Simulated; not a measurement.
# BiRu3, HSE06: a self-consistent calculation at fixed positions

Program: an electronic-structure code (development build), plane waves with its own PAW datasets. The cell is a known structure type with other elements put in, at an estimated volume. It was generated, and needn't be a real material.

## Input

Lengths are in Å, energies in eV and positions fractional. Keys for the starting density, mixing and convergence are left out.

```yaml
crystal:
  lattice:
    - [3.963503, 0.0, 0.0]
    - [0.0, 3.963503, 0.0]
    - [0.0, 0.0, 3.963503]
  atoms:
    - { symbol: Bi, position: [0.0, 0.0, 0.0] }
    - { symbol: Ru, position: [0.0, 0.5, 0.5] }
    - { symbol: Ru, position: [0.5, 0.0, 0.5] }
    - { symbol: Ru, position: [0.5, 0.5, 0.0] }
kpoints:
  mp_grid: { grid: [3, 3, 3], shift: [0, 0, 0] }
magnetization:
  spin_polarized: false
scf:
  occupations: { method: fermi_dirac }
hamiltonian:
  pseudopotentials: { kind: paw }
  xc: hse06
basis:
  ecutwfc: 420
```

## Result

The hybrid ran on the mesh above. Its free energy and density were then corrected to a 5×5×5 mesh, by adding the change that a PBE run showed between the two meshes.

- Free energy: -30038.7557 eV per cell, -7509.6889 eV per atom (its zero depends on the PAW datasets)
- Valence electrons: 63
- k-points at the start of the run: 4
- Spin: not polarised

Electrons near each atom are the smooth valence density's integral over a sphere (radii in Å: Bi 1.40, Ru 1.40). The spheres may overlap, only waves up to 11 Å⁻¹ are summed, and the values aren't ionic charges.

| Atom | Electrons |
|---|---|
| Bi 1 | 13.15 |
| Ru 2 | 15.28 |
| Ru 3 | 15.28 |
| Ru 4 | 15.28 |

Long-wave Fourier components of the smooth valence density, as its integral over the cell times exp(-iG·r), in electrons:

| h k l | d, Å | Re | Im |
|---|---|---|---|
| 0 0 1 | 3.963 | -1.81 | 0.00 |
| 0 1 0 | 3.963 | -1.81 | 0.00 |
| 1 0 0 | 3.963 | -1.81 | 0.00 |
| 0 1 1 | 2.803 | -1.76 | 0.00 |
| 0 1 -1 | 2.803 | -1.76 | 0.00 |
| 1 0 1 | 2.803 | -1.76 | 0.00 |
| 1 0 -1 | 2.803 | -1.76 | 0.00 |
| 1 1 0 | 2.803 | -1.76 | 0.00 |
| 1 -1 0 | 2.803 | -1.76 | 0.00 |
| 1 1 1 | 2.288 | 26.7 | 0.00 |
| 1 1 -1 | 2.288 | 26.7 | 0.00 |
| 1 -1 1 | 2.288 | 26.7 | 0.00 |
| 1 -1 -1 | 2.288 | 26.7 | 0.00 |
| 0 0 2 | 1.982 | 21.3 | 0.00 |

This state isn't known to be the ground state.
